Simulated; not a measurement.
# Li2S2Rb2, r2SCAN: a self-consistent calculation at fixed positions

Program: an electronic-structure code (development build), plane waves with its own PAW datasets. The cell is a slab in vacuum. It was generated, and needn't be a real material.

## Input

Lengths are in Å, energies in eV and positions fractional. Keys for the starting density, mixing and convergence are left out.

```yaml
crystal:
  lattice:
    - [4.434249, 0.0, 0.0]
    - [0.043255, 7.193391, 0.0]
    - [0.0, 0.0, 19.14010019]
  atoms:
    - { symbol: Li, position: [0.025212, 0.990168, 0.55503897] }
    - { symbol: Li, position: [0.511075, 0.01939, 0.44539613] }
    - { symbol: S, position: [0.530381, 0.162868, 0.55471743] }
    - { symbol: S, position: [0.997871, 0.818439, 0.44409381] }
    - { symbol: Rb, position: [0.459951, 0.667861, 0.55590619] }
    - { symbol: Rb, position: [0.980364, 0.331131, 0.44977943] }
kpoints:
  mp_grid: { grid: [4, 3, 1], shift: [0.5, 0.5, 0.0] }
magnetization:
  spin_polarized: false
scf:
  occupations: { method: fermi_dirac }
  lower_state_search: "off"
hamiltonian:
  pseudopotentials: { kind: paw }
  xc: r2scan
efield:
  axis: 3
  dipole_correction: true
basis:
  ecutwfc: 500
```

## Result

- Free energy: -8783.8217 eV per cell, -1463.9703 eV per atom (its zero depends on the PAW datasets)
- Energy extrapolated to zero smearing: -8783.8217 eV per cell
- Valence electrons: 36
- k-points at the start of the run: 6
- Spin: not polarised

Electrons near each atom are the smooth valence density's integral over a sphere (radii in Å: Li 1.40, S 1.32, Rb 1.40). The spheres may overlap, only waves up to 11 Å⁻¹ are summed, and the values aren't ionic charges.

| Atom | Electrons |
|---|---|
| Li 1 | 2.70 |
| Li 2 | 2.70 |
| S 3 | 5.31 |
| S 4 | 5.26 |
| Rb 5 | 7.47 |
| Rb 6 | 7.48 |

Long-wave Fourier components of the smooth valence density, as its integral over the cell times exp(-iG·r), in electrons:

| h k l | d, Å | Re | Im |
|---|---|---|---|
| 0 0 1 | 19.140 | -33.3 | 0.25 |
| 0 0 2 | 9.570 | 25.9 | -0.40 |
| 0 1 0 | 7.193 | 3.05 | 0.17 |
| 0 1 1 | 6.734 | -3.54 | 0.00 |
| 0 1 -1 | 6.734 | -2.06 | -0.12 |
| 0 0 3 | 6.380 | -15.9 | 0.38 |
| 0 1 2 | 5.750 | 3.67 | -0.33 |
| 0 1 -2 | 5.750 | 0.59 | -0.07 |
| 0 0 4 | 4.785 | 5.75 | -0.21 |
| 0 1 3 | 4.773 | -3.58 | 0.73 |
| 0 1 -3 | 4.773 | 1.07 | 0.31 |
| 1 0 0 | 4.434 | 0.20 | -0.04 |
| 1 0 1 | 4.320 | 0.39 | -5.35 |
| 1 0 -1 | 4.320 | -0.87 | 5.42 |

This state isn't known to be the ground state.
